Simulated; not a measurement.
# Se4Si4Co4, r2SCAN with spin-orbit coupling: a self-consistent calculation at fixed positions

Program: an electronic-structure code (development build), plane waves with its own PAW datasets. The cell is a known structure type with other elements put in, then strained and with its atoms displaced. It was generated, and needn't be a real material.

## Input

Lengths are in Å, energies in eV and positions fractional. Keys for the starting density, mixing and convergence are left out.

```yaml
crystal:
  lattice:
    - [7.211301, -0.396375, -0.007794]
    - [-0.236803, 4.085956, 0.028705]
    - [-0.008362, 0.051553, 7.408002]
  atoms:
    - { symbol: Se, position: [0.213269, 0.264185, 0.385264] }
    - { symbol: Se, position: [0.285106, 0.75671, 0.895688] }
    - { symbol: Se, position: [0.718134, 0.249407, 0.098354] }
    - { symbol: Se, position: [0.788709, 0.756665, 0.607738] }
    - { symbol: Si, position: [0.346337, 0.237788, 0.076458] }
    - { symbol: Si, position: [0.148158, 0.749327, 0.57064] }
    - { symbol: Si, position: [0.859718, 0.239037, 0.424238] }
    - { symbol: Si, position: [0.640371, 0.755438, 0.912639] }
    - { symbol: Co, position: [0.482024, 0.242813, 0.686886] }
    - { symbol: Co, position: [0.016926, 0.743448, 0.190285] }
    - { symbol: Co, position: [0.993328, 0.253185, 0.818339] }
    - { symbol: Co, position: [0.515478, 0.75555, 0.310721] }
kpoints:
  mp_grid: { grid: [3, 5, 3], shift: [0.5, 0.5, 0.0] }
magnetization:
  noncollinear: true
  spin_orbit: true
scf:
  occupations: { method: fermi_dirac, width: 0.0388 }
hamiltonian:
  pseudopotentials: { kind: paw_fr }
  xc: r2scan
basis:
  ecutwfc: 500
```

## Result

- Free energy: -44959.5352 eV per cell, -3746.6279 eV per atom (its zero depends on the PAW datasets)
- Energy extrapolated to zero smearing: -44959.4833 eV per cell
- Valence electrons: 148
- k-points at the start of the run: 23
- Spin: spinor wavefunctions, with every site's spin moment under 0.01 μB

Electrons near each atom are the smooth valence density's integral over a sphere (radii in Å: Se 1.40, Si 1.40, Co 1.39). The spheres may overlap, only waves up to 11 Å⁻¹ are summed, and the values aren't ionic charges.

| Atom | Electrons |
|---|---|
| Se 1 | 15.11 |
| Se 2 | 15.11 |
| Se 3 | 15.04 |
| Se 4 | 15.10 |
| Si 5 | 3.23 |
| Si 6 | 3.18 |
| Si 7 | 3.20 |
| Si 8 | 3.20 |
| Co 9 | 16.06 |
| Co 10 | 16.06 |
| Co 11 | 16.05 |
| Co 12 | 16.03 |

Long-wave Fourier components of the smooth valence density, as its integral over the cell times exp(-iG·r), in electrons:

| h k l | d, Å | Re | Im |
|---|---|---|---|
| 0 0 1 | 7.407 | 1.37 | -0.39 |
| 1 0 0 | 7.176 | 0.92 | -1.51 |
| 1 0 -1 | 5.157 | 8.78 | 0.38 |
| 1 0 1 | 5.152 | 7.67 | -0.96 |
| 0 1 0 | 4.066 | 0.59 | 0.02 |
| 1 -1 0 | 3.722 | -1.58 | 1.51 |
| 0 0 2 | 3.704 | -23.9 | 1.38 |
| 2 0 0 | 3.588 | 8.95 | -0.65 |
| 0 1 1 | 3.586 | 18.0 | 0.38 |
| 0 1 -1 | 3.544 | -17.7 | -2.85 |
| 1 1 0 | 3.379 | -2.83 | 0.77 |
| 1 -1 -1 | 3.344 | -34.8 | -0.99 |
| 1 -1 1 | 3.308 | -31.8 | 0.30 |
| 1 0 -2 | 3.293 | -36.4 | 1.44 |

A later search on this cell and these settings reached a state 345 meV per atom lower, so the state above isn't the ground state.
